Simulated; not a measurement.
# Cs4F8Yb2As2, a composed functional: a self-consistent calculation at fixed positions

Program: an electronic-structure code (development build), plane waves with its own PAW datasets. The cell is a known structure type with other elements put in, then strained and with its atoms displaced. It was generated, and needn't be a real material.

## Input

Lengths are in Å, energies in eV and positions fractional. Keys for the starting density, mixing and convergence are left out.

```yaml
crystal:
  lattice:
    - [8.510352, -0.009627, 0.089243]
    - [-0.007163, 6.479252, 0.055516]
    - [-0.149918, 0.054816, 6.263413]
  atoms:
    - { symbol: Cs, position: [0.511439, 0.771096, 0.280148] }
    - { symbol: Cs, position: [0.502019, 0.238964, 0.720049] }
    - { symbol: F, position: [0.158721, 0.773087, 0.030395] }
    - { symbol: F, position: [0.832006, 0.231385, 0.983014] }
    - { symbol: Cs, position: [0.188962, 0.253588, 0.16611] }
    - { symbol: Cs, position: [0.797651, 0.751123, 0.835534] }
    - { symbol: Yb, position: [0.011831, 0.717362, 0.351482] }
    - { symbol: Yb, position: [0.99183, 0.271895, 0.62509] }
    - { symbol: F, position: [0.163213, 0.518212, 0.624453] }
    - { symbol: F, position: [0.831102, 0.011182, 0.332558] }
    - { symbol: F, position: [0.82079, 0.465782, 0.35904] }
    - { symbol: F, position: [0.197375, 0.963064, 0.644471] }
    - { symbol: F, position: [0.428785, 0.754745, 0.787743] }
    - { symbol: F, position: [0.53961, 0.247469, 0.216436] }
    - { symbol: As, position: [0.250883, 0.75732, 0.784287] }
    - { symbol: As, position: [0.7904, 0.261558, 0.197699] }
kpoints:
  mp_grid: { grid: [2, 3, 3], shift: [0.0, 0.0, 0.5] }
magnetization:
  spin_polarized: false
scf:
  occupations: { method: fermi_dirac, width: 0.0102 }
  lower_state_search: "off"
hamiltonian:
  pseudopotentials: { kind: paw }
  xc: { exchange: { pbe: 0.62, rpbe: 0.38 }, correlation: pbesol }
basis:
  ecutwfc: 420
```

## Result

- Free energy: -66568.2558 eV per cell, -4160.5160 eV per atom (its zero depends on the PAW datasets)
- Energy extrapolated to zero smearing: -66568.2535 eV per cell
- Valence electrons: 170
- k-points at the start of the run: 10
- Spin: not polarised

Electrons near each atom are the smooth valence density's integral over a sphere (radii in Å: Cs 1.40, F 0.96, Yb 1.40, As 1.40). The spheres may overlap, only waves up to 11 Å⁻¹ are summed, and the values aren't ionic charges.

| Atom | Electrons |
|---|---|
| Cs 1 | 6.72 |
| Cs 2 | 6.72 |
| F 3 | 6.81 |
| F 4 | 7.27 |
| Cs 5 | 6.76 |
| Cs 6 | 6.74 |
| Yb 7 | 22.15 |
| Yb 8 | 22.21 |
| F 9 | 6.77 |
| F 10 | 6.76 |
| F 11 | 6.88 |
| F 12 | 6.86 |
| F 13 | 7.03 |
| F 14 | 6.68 |
| As 15 | 17.36 |
| As 16 | 17.61 |

Long-wave Fourier components of the smooth valence density, as its integral over the cell times exp(-iG·r), in electrons:

| h k l | d, Å | Re | Im |
|---|---|---|---|
| 1 0 0 | 8.510 | 44.7 | -1.31 |
| 0 1 0 | 6.479 | -4.56 | -0.20 |
| 0 0 1 | 6.264 | -16.8 | -3.58 |
| 1 -1 0 | 5.160 | -43.6 | 1.18 |
| 1 1 0 | 5.150 | 25.9 | -4.71 |
| 1 0 -1 | 5.077 | -58.1 | 8.43 |
| 1 0 1 | 5.013 | 8.77 | -3.52 |
| 0 1 1 | 4.543 | 0.61 | 2.97 |
| 0 1 -1 | 4.465 | 13.2 | -1.37 |
| 2 0 0 | 4.255 | 7.33 | 5.68 |
| 1 -1 -1 | 4.026 | 20.4 | -0.43 |
| 1 1 1 | 3.989 | 40.8 | 3.02 |
| 1 1 -1 | 3.967 | -10.5 | -0.57 |
| 1 -1 1 | 3.940 | -26.3 | -2.43 |

This state isn't known to be the ground state.
